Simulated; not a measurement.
# Fe6Si2, PBE: a self-consistent calculation at fixed positions

Program: an electronic-structure code (development build), plane waves with its own PAW datasets. The cell matches entry 9014751 of the Crystallography Open Database, at 1.014 times its volume per atom.

## Input

Lengths are in Å, energies in eV and positions fractional. Keys for the starting density, mixing and convergence are left out.

```yaml
crystal:
  lattice:
    - [0.0, 5.67024995, 5.67024995]
    - [2.83512497, 0.0, 2.83512497]
    - [2.83512497, 2.83512497, 0.0]
  atoms:
    - { symbol: Fe, position: [0.25, 0.5, 0.5], spin: 4, spin_axis: [-0.90549, -0.22639, -0.35893] }
    - { symbol: Fe, position: [0.75, 0.5, 0.5], spin: 4, spin_axis: [0.86792, -0.49442, 0.04756] }
    - { symbol: Fe, position: [0.125, 0.25, 0.25], spin: 4, spin_axis: [0.69469, 0.53458, 0.48128] }
    - { symbol: Fe, position: [0.625, 0.25, 0.25], spin: 4, spin_axis: [-0.32573, 0.93963, -0.10488] }
    - { symbol: Fe, position: [0.375, 0.75, 0.75], spin: 4, spin_axis: [0.11923, -0.52096, 0.84521] }
    - { symbol: Fe, position: [0.875, 0.75, 0.75], spin: 4, spin_axis: [-0.70847, 0.2205, 0.67041] }
    - { symbol: Si, position: [0.0, 0.0, 0.0] }
    - { symbol: Si, position: [0.5, 0.0, 0.0] }
kpoints:
  mp_grid: { grid: [3, 6, 6], shift: [0.5, 0.0, 0.0] }
magnetization:
  noncollinear: true
  spin_orbit: false
scf:
  occupations: { method: fermi_dirac }
hamiltonian:
  pseudopotentials: { kind: paw }
  xc: pbe
basis:
  ecutwfc: 420
```

## Result

- Free energy: -28157.0812 eV per cell, -3519.6351 eV per atom (its zero depends on the PAW datasets)
- Energy extrapolated to zero smearing: -28156.9741 eV per cell
- Valence electrons: 104
- k-points at the start of the run: 108 (the crystal's symmetry wasn't imposed)
- Spin: spinor wavefunctions
- Total spin moment of the cell: about (-1.8, -0.2, 10.1) μB

Electrons near each atom are the smooth valence density's integral over a sphere (radii in Å: Fe 1.40, Si 1.40). The spheres may overlap, only waves up to 11 Å⁻¹ are summed, and the values aren't ionic charges. The spin moments are the program's own, under a smooth weight round each atom that overlaps its neighbours', so an atom can show some of a neighbour's spin and they needn't add up to the total.

| Atom | Electrons | Spin moment (x, y, z), μB |
|---|---|---|
| Fe 1 | 15.98 | -0.42, -0.05, 2.41 |
| Fe 2 | 15.98 | -0.42, -0.05, 2.41 |
| Fe 3 | 16.14 | -0.23, -0.03, 1.32 |
| Fe 4 | 16.14 | -0.23, -0.03, 1.32 |
| Fe 5 | 16.14 | -0.23, -0.03, 1.32 |
| Fe 6 | 16.14 | -0.23, -0.03, 1.32 |
| Si 7 | 3.83 | 0.01, 0.00, -0.03 |
| Si 8 | 3.83 | 0.01, 0.00, -0.03 |

Long-wave Fourier components of the smooth valence density, as its integral over the cell times exp(-iG·r), in electrons:

| h k l | d, Å | Re | Im |
|---|---|---|---|
| 2 0 0 | 3.274 | -21.3 | 0.00 |
| 2 1 1 | 3.274 | -21.3 | 0.00 |
| 0 0 1 | 3.274 | -21.3 | 0.00 |
| 0 1 0 | 3.274 | -21.3 | 0.00 |
| 2 0 1 | 2.835 | -20.5 | 0.00 |
| 2 1 0 | 2.835 | -20.5 | 0.00 |
| 0 1 1 | 2.835 | -20.5 | 0.00 |
| 4 1 1 | 2.005 | 50.3 | 0.00 |
| 2 0 -1 | 2.005 | 50.3 | 0.00 |
| 2 -1 0 | 2.005 | 50.3 | 0.00 |
| 2 2 1 | 2.005 | 50.3 | 0.00 |
| 0 1 -1 | 2.005 | 50.3 | 0.00 |
| 2 1 2 | 2.005 | 50.3 | 0.00 |
| 4 0 1 | 1.710 | -14.4 | 0.00 |

This state isn't known to be the ground state.
